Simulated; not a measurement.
# P2Ag6F8, r2SCAN: a self-consistent calculation at fixed positions

Program: an electronic-structure code (development build), plane waves with its own PAW datasets. The cell is a known structure type with other elements put in, at an estimated volume. It was generated, and needn't be a real material.

## Input

Lengths are in Å, energies in eV and positions fractional. Keys for the starting density, mixing and convergence are left out.

```yaml
crystal:
  lattice:
    - [6.238759, 0.0, 0.0]
    - [0.0, 6.238759, 0.0]
    - [0.0, 0.0, 6.238759]
  atoms:
    - { symbol: P, position: [0.0, 0.0, 0.0] }
    - { symbol: P, position: [0.5, 0.5, 0.5] }
    - { symbol: Ag, position: [0.5, 0.25, 0.0] }
    - { symbol: Ag, position: [0.75, 0.0, 0.5] }
    - { symbol: Ag, position: [0.5, 0.75, 0.0] }
    - { symbol: Ag, position: [0.25, 0.0, 0.5] }
    - { symbol: Ag, position: [0.0, 0.5, 0.25] }
    - { symbol: Ag, position: [0.0, 0.5, 0.75] }
    - { symbol: F, position: [0.345, 0.345, 0.345] }
    - { symbol: F, position: [0.845, 0.155, 0.155] }
    - { symbol: F, position: [0.655, 0.655, 0.345] }
    - { symbol: F, position: [0.155, 0.845, 0.155] }
    - { symbol: F, position: [0.345, 0.655, 0.655] }
    - { symbol: F, position: [0.845, 0.845, 0.845] }
    - { symbol: F, position: [0.655, 0.345, 0.655] }
    - { symbol: F, position: [0.155, 0.155, 0.845] }
kpoints:
  mp_grid: { grid: [3, 3, 3], shift: [0.0, 0.0, 0.0] }
magnetization:
  spin_polarized: false
scf:
  occupations: { method: fermi_dirac, width: 0.0647 }
  lower_state_search: "off"
hamiltonian:
  pseudopotentials: { kind: paw }
  xc: r2scan
basis:
  ecutwfc: 500
```

## Result

- Free energy: -53603.7537 eV per cell, -3350.2346 eV per atom (its zero depends on the PAW datasets)
- Energy extrapolated to zero smearing: -53603.7403 eV per cell
- Valence electrons: 180
- k-points at the start of the run: 4
- Spin: not polarised

Electrons near each atom are the smooth valence density's integral over a sphere (radii in Å: P 1.39, Ag 1.40, F 0.96). The spheres may overlap, only waves up to 11 Å⁻¹ are summed, and the values aren't ionic charges.

| Atom | Electrons |
|---|---|
| P 1 | 7.34 |
| P 2 | 7.34 |
| Ag 3 | 17.91 |
| Ag 4 | 17.91 |
| Ag 5 | 17.91 |
| Ag 6 | 17.91 |
| Ag 7 | 17.91 |
| Ag 8 | 17.91 |
| F 9 | 6.80 |
| F 10 | 6.80 |
| F 11 | 6.80 |
| F 12 | 6.80 |
| F 13 | 6.80 |
| F 14 | 6.80 |
| F 15 | 6.80 |
| F 16 | 6.80 |

Long-wave Fourier components of the smooth valence density, as its integral over the cell times exp(-iG·r), in electrons:

| h k l | d, Å | Re | Im |
|---|---|---|---|
| 0 1 1 | 4.412 | -9.98 | 0.00 |
| 0 1 -1 | 4.412 | -9.98 | 0.00 |
| 1 0 1 | 4.412 | -9.98 | 0.00 |
| 1 0 -1 | 4.412 | -9.98 | 0.00 |
| 1 1 0 | 4.412 | -9.98 | 0.00 |
| 1 -1 0 | 4.412 | -9.98 | 0.00 |
| 0 0 2 | 3.119 | 13.3 | 0.00 |
| 0 2 0 | 3.119 | 13.3 | 0.00 |
| 2 0 0 | 3.119 | 13.3 | 0.00 |
| 0 1 2 | 2.790 | 48.0 | 0.00 |
| 0 1 -2 | 2.790 | 48.0 | 0.00 |
| 0 2 1 | 2.790 | -48.0 | 0.00 |
| 0 2 -1 | 2.790 | -48.0 | 0.00 |
| 1 0 2 | 2.790 | -48.0 | 0.00 |

This state isn't known to be the ground state.
